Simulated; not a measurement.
# Ca2Rh4, PBE: a self-consistent calculation at fixed positions

Program: an electronic-structure code (development build), plane waves with its own PAW datasets. The cell is a known structure type with other elements put in, at an estimated volume. It was generated, and needn't be a real material.

## Input

Lengths are in Å, energies in eV and positions fractional. Keys for the starting density, mixing and convergence are left out.

```yaml
crystal:
  lattice:
    - [0.0, 3.954933, 3.954933]
    - [3.954933, 0.0, 3.954933]
    - [3.954933, 3.954933, 0.0]
  atoms:
    - { symbol: Ca, position: [0.125, 0.125, 0.125] }
    - { symbol: Ca, position: [0.875, 0.875, 0.875] }
    - { symbol: Rh, position: [0.5, 0.5, 0.5] }
    - { symbol: Rh, position: [0.0, 0.5, 0.5] }
    - { symbol: Rh, position: [0.5, 0.5, 0.0] }
    - { symbol: Rh, position: [0.5, 0.0, 0.5] }
kpoints:
  mp_grid: { grid: [4, 4, 4], shift: [0.0, 0.0, 0.0] }
magnetization:
  spin_polarized: false
scf:
  occupations: { method: fermi_dirac }
  lower_state_search: "off"
hamiltonian:
  pseudopotentials: { kind: paw }
  xc: pbe
basis:
  ecutwfc: 420
```

## Result

- Free energy: -29247.0144 eV per cell, -4874.5024 eV per atom (its zero depends on the PAW datasets)
- Energy extrapolated to zero smearing: -29246.8778 eV per cell
- Valence electrons: 88
- k-points at the start of the run: 8
- Spin: not polarised

Electrons near each atom are the smooth valence density's integral over a sphere (radii in Å: Ca 1.40, Rh 1.40). The spheres may overlap, only waves up to 11 Å⁻¹ are summed, and the values aren't ionic charges.

| Atom | Electrons |
|---|---|
| Ca 1 | 8.44 |
| Ca 2 | 8.44 |
| Rh 3 | 16.06 |
| Rh 4 | 16.06 |
| Rh 5 | 16.06 |
| Rh 6 | 16.06 |

Long-wave Fourier components of the smooth valence density, as its integral over the cell times exp(-iG·r), in electrons:

| h k l | d, Å | Re | Im |
|---|---|---|---|
| 0 0 1 | 4.567 | -17.1 | 0.00 |
| 0 1 0 | 4.567 | -17.1 | 0.00 |
| 1 0 0 | 4.567 | -17.1 | 0.00 |
| 1 1 1 | 4.567 | 17.1 | 0.00 |
| 0 1 -1 | 2.797 | 10.4 | 0.00 |
| 1 0 -1 | 2.797 | 10.4 | 0.00 |
| 1 1 2 | 2.797 | -10.4 | 0.00 |
| 1 2 1 | 2.797 | -10.4 | 0.00 |
| 1 -1 0 | 2.797 | 10.4 | 0.00 |
| 2 1 1 | 2.797 | -10.4 | 0.00 |
| 0 1 2 | 2.385 | -23.4 | 0.00 |
| 0 2 1 | 2.385 | -23.4 | 0.00 |
| 1 0 2 | 2.385 | -23.4 | 0.00 |
| 1 1 -1 | 2.385 | 23.4 | 0.00 |

This state isn't known to be the ground state.
